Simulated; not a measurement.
# Li2Cr2Se4, BLYP +U: a self-consistent calculation at fixed positions

Program: an electronic-structure code (development build), plane waves with its own PAW datasets. The cell is a known structure type with other elements put in, at an estimated volume. It was generated, and needn't be a real material.

## Input

Lengths are in Å, energies in eV and positions fractional. Keys for the starting density, mixing and convergence are left out.

```yaml
crystal:
  lattice:
    - [0.0, 6.12425171, 0.0]
    - [3.5358381, 0.0, 0.0]
    - [0.0, -2.04141359, 6.46340086]
  atoms:
    - { symbol: Li, position: [0.0, 0.5, 0.5], spin: 0.0 }
    - { symbol: Li, position: [0.5, 0.0, 0.5], spin: 0.0 }
    - { symbol: Cr, position: [0.0, 0.0, 0.0], spin: 3.0 }
    - { symbol: Cr, position: [0.5, 0.5, 0.0], spin: 3.0 }
    - { symbol: Se, position: [0.2662, 0.0, 0.7986], spin: 0.0 }
    - { symbol: Se, position: [0.7662, 0.5, 0.7986], spin: 0.0 }
    - { symbol: Se, position: [0.2338, 0.5, 0.2014], spin: 0.0 }
    - { symbol: Se, position: [0.7338, 0.0, 0.2014], spin: 0.0 }
kpoints:
  mp_grid: { grid: [3, 5, 3], shift: [0.5, 0.5, 0.0] }
magnetization:
  spin_polarized: true
scf:
  occupations: { method: cold, width: 0.0136 }
  lower_state_search: "off"
hamiltonian:
  pseudopotentials: { kind: paw }
  xc: blyp
  hubbard:
    projectors: all-electron-ortho-atomic
    sites: [{ species: Cr, l: d, u_eff: 6.71 }]
basis:
  ecutwfc: 420
```

## Result

- Free energy: -29097.6898 eV per cell, -3637.2112 eV per atom (its zero depends on the PAW datasets)
- Energy extrapolated to zero smearing: -29097.6898 eV per cell
- Valence electrons: 98
- k-points at the start of the run: 15
- Spin: collinear
- Total spin moment of the cell: about 6.0 μB

Electrons near each atom are the smooth valence density's integral over a sphere (radii in Å: Li 1.40, Cr 1.40, Se 1.40). The spheres may overlap, only waves up to 11 Å⁻¹ are summed, and the values aren't ionic charges. The spin moments are the program's own, from other spheres that don't overlap.

| Atom | Electrons | Spin moment, μB |
|---|---|---|
| Li 1 | 2.47 | -0.02 |
| Li 2 | 2.47 | -0.02 |
| Cr 3 | 13.64 | 3.17 |
| Cr 4 | 13.64 | 3.17 |
| Se 5 | 15.36 | -0.18 |
| Se 6 | 15.36 | -0.18 |
| Se 7 | 15.36 | -0.18 |
| Se 8 | 15.36 | -0.18 |

Long-wave Fourier components of the smooth valence density, as the integral over the cell of the density times exp(-iG·r), in electrons:

| h k l | d, Å | Re | Im |
|---|---|---|---|
| 0 0 1 | 6.463 | 37.7 | 0.00 |
| 0 0 2 | 3.232 | -14.3 | 0.00 |
| 1 1 0 | 3.025 | 10.8 | 0.00 |
| 1 -1 0 | 3.025 | 10.8 | 0.00 |
| 2 0 -1 | 3.025 | 10.8 | 0.00 |
| 2 0 0 | 2.920 | -20.2 | 0.00 |
| 1 1 -1 | 2.920 | -20.2 | 0.00 |
| 1 -1 -1 | 2.920 | -20.2 | 0.00 |
| 1 1 1 | 2.589 | 56.5 | 0.00 |
| 1 -1 1 | 2.589 | 56.5 | 0.00 |
| 2 0 -2 | 2.589 | 56.5 | 0.00 |
| 2 0 1 | 2.403 | -5.40 | 0.00 |
| 1 1 -2 | 2.403 | -5.41 | 0.00 |
| 1 -1 -2 | 2.403 | -5.41 | 0.00 |

This state isn't known to be the ground state.
